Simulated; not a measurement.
# CH4, a composed functional: a self-consistent calculation at fixed positions

Program: an electronic-structure code (development build), plane waves with its own PAW datasets. The system is an isolated atom, molecule or cluster in a periodic box.

## Input

Lengths are in Å, energies in eV and positions fractional. Keys for the starting density, mixing and convergence are left out.

```yaml
crystal:
  lattice:
    - [12.701199, 0.0, 0.0]
    - [0.0, 12.594035, 0.0]
    - [0.0, 0.0, 12.640282]
  atoms:
    - { symbol: C, position: [0.501145232, 0.502887438, 0.512158368] }
    - { symbol: H, position: [0.474017064, 0.534707747, 0.442086816] }
    - { symbol: H, position: [0.560033494, 0.44618905, 0.481210087] }
    - { symbol: H, position: [0.439966506, 0.443710203, 0.539141192] }
    - { symbol: H, position: [0.528786059, 0.556289797, 0.557913184] }
kpoints:
  mp_grid: { grid: [1, 1, 1], shift: [0, 0, 0] }
magnetization:
  spin_polarized: false
scf:
  occupations: { method: gaussian, width: 0.0209 }
hamiltonian:
  pseudopotentials: { kind: paw }
  xc:
    exchange: hjs_pbesol
    correlation: pbesol
    exx: { coeff: 0.244, omega: 0.201 }
basis:
  ecutwfc: 420
```

## Result

- Free energy: -311.5487 eV per cell, -62.3097 eV per atom (its zero depends on the PAW datasets)
- Valence electrons: 8
- k-points at the start of the run: 1
- Spin: not polarised

Electrons near each atom are the smooth valence density's integral over a sphere (radii in Å: C 1.06, H 0.66). The spheres may overlap, only waves up to 11 Å⁻¹ are summed, and the values aren't ionic charges.

| Atom | Electrons |
|---|---|
| C 1 | 4.77 |
| H 2 | 0.95 |
| H 3 | 0.85 |
| H 4 | 0.82 |
| H 5 | 1.06 |

Long-wave Fourier components of the smooth valence density, as its integral over the cell times exp(-iG·r), in electrons:

| h k l | d, Å | Re | Im |
|---|---|---|---|
| 1 0 0 | 12.701 | -7.62 | 0.04 |
| 0 0 1 | 12.640 | -7.62 | 0.43 |
| 0 1 0 | 12.594 | -7.60 | -0.04 |
| 1 0 1 | 8.960 | 7.27 | -0.46 |
| 1 0 -1 | 8.960 | 7.25 | 0.36 |
| 1 1 0 | 8.943 | 7.23 | -0.03 |
| 1 -1 0 | 8.943 | 7.26 | -0.04 |
| 0 1 1 | 8.922 | 7.24 | -0.34 |
| 0 1 -1 | 8.922 | 7.24 | 0.46 |
| 1 1 1 | 7.301 | -6.90 | 0.34 |
| 1 1 -1 | 7.301 | -6.88 | -0.30 |
| 1 -1 1 | 7.301 | -6.93 | 0.51 |
| 1 -1 -1 | 7.301 | -6.91 | -0.38 |
| 2 0 0 | 6.351 | 6.60 | -0.08 |

This state isn't known to be the ground state.
